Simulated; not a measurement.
# H2O4In2, r2SCANh: a self-consistent calculation at fixed positions

Program: an electronic-structure code (development build), plane waves with its own PAW datasets. The cell is strained, with displaced atoms. It was generated, and needn't be a real material.

## Input

Lengths are in Å, energies in eV and positions fractional. Keys for the starting density, mixing and convergence are left out.

```yaml
crystal:
  lattice:
    - [5.360848, 0.043911, -0.021263]
    - [0.038067, 4.639911, -0.030765]
    - [-0.013219, -0.022062, 3.336667]
  atoms:
    - { symbol: H, position: [0.52837, 0.214283, 0.00619] }
    - { symbol: H, position: [0.00806, 0.793968, 0.492678] }
    - { symbol: O, position: [0.635886, 0.013852, 0.99408] }
    - { symbol: O, position: [0.141741, 0.979909, 0.49658] }
    - { symbol: O, position: [0.347569, 0.493984, 0.003069] }
    - { symbol: O, position: [0.862593, 0.50027, 0.494221] }
    - { symbol: In, position: [0.000238, 0.26317, 0.013246] }
    - { symbol: In, position: [0.501546, 0.747633, 0.497647] }
kpoints:
  mp_grid: { grid: [2, 3, 4], shift: [0, 0, 0] }
magnetization:
  spin_polarized: false
scf:
  occupations: { method: fermi_dirac, width: 0.0539 }
hamiltonian:
  pseudopotentials: { kind: paw }
  xc: r2scanh
basis:
  ecutwfc: 500
```

## Result

The hybrid ran on the mesh above. Its free energy and density were then corrected to a 4×4×5 mesh, by adding the change that an r2SCAN run showed between the two meshes.

- Free energy: -13530.6759 eV per cell, -1691.3345 eV per atom (its zero depends on the PAW datasets)
- Valence electrons: 52
- k-points at the start of the run: 14
- Spin: not polarised

Electrons near each atom are the smooth valence density's integral over a sphere (radii in Å: H 0.66, O 0.95, In 1.40). The spheres may overlap, only waves up to 11 Å⁻¹ are summed, and the values aren't ionic charges.

| Atom | Electrons |
|---|---|
| H 1 | 0.82 |
| H 2 | 0.75 |
| O 3 | 5.82 |
| O 4 | 5.80 |
| O 5 | 5.70 |
| O 6 | 5.73 |
| In 7 | 11.53 |
| In 8 | 11.46 |

Long-wave Fourier components of the smooth valence density, as the integral over the cell of the density times exp(-iG·r), in electrons:

| h k l | d, Å | Re | Im |
|---|---|---|---|
| 1 0 0 | 5.360 | 0.28 | -0.31 |
| 0 1 0 | 4.639 | -0.81 | 0.04 |
| 1 1 0 | 3.537 | -0.33 | -14.8 |
| 1 -1 0 | 3.480 | -1.77 | 15.1 |
| 0 0 1 | 3.336 | -0.02 | -1.04 |
| 1 0 -1 | 2.842 | 2.52 | 0.47 |
| 1 0 1 | 2.823 | 2.22 | -0.95 |
| 0 1 -1 | 2.726 | -0.01 | -16.1 |
| 0 1 1 | 2.692 | -0.88 | -15.2 |
| 2 0 0 | 2.680 | 11.0 | -0.51 |
| 1 1 -1 | 2.445 | -0.34 | 12.1 |
| 1 -1 1 | 2.414 | -0.51 | 11.7 |
| 1 1 1 | 2.409 | -1.90 | 11.8 |
| 1 -1 -1 | 2.402 | -1.21 | 11.8 |

This state isn't known to be the ground state.
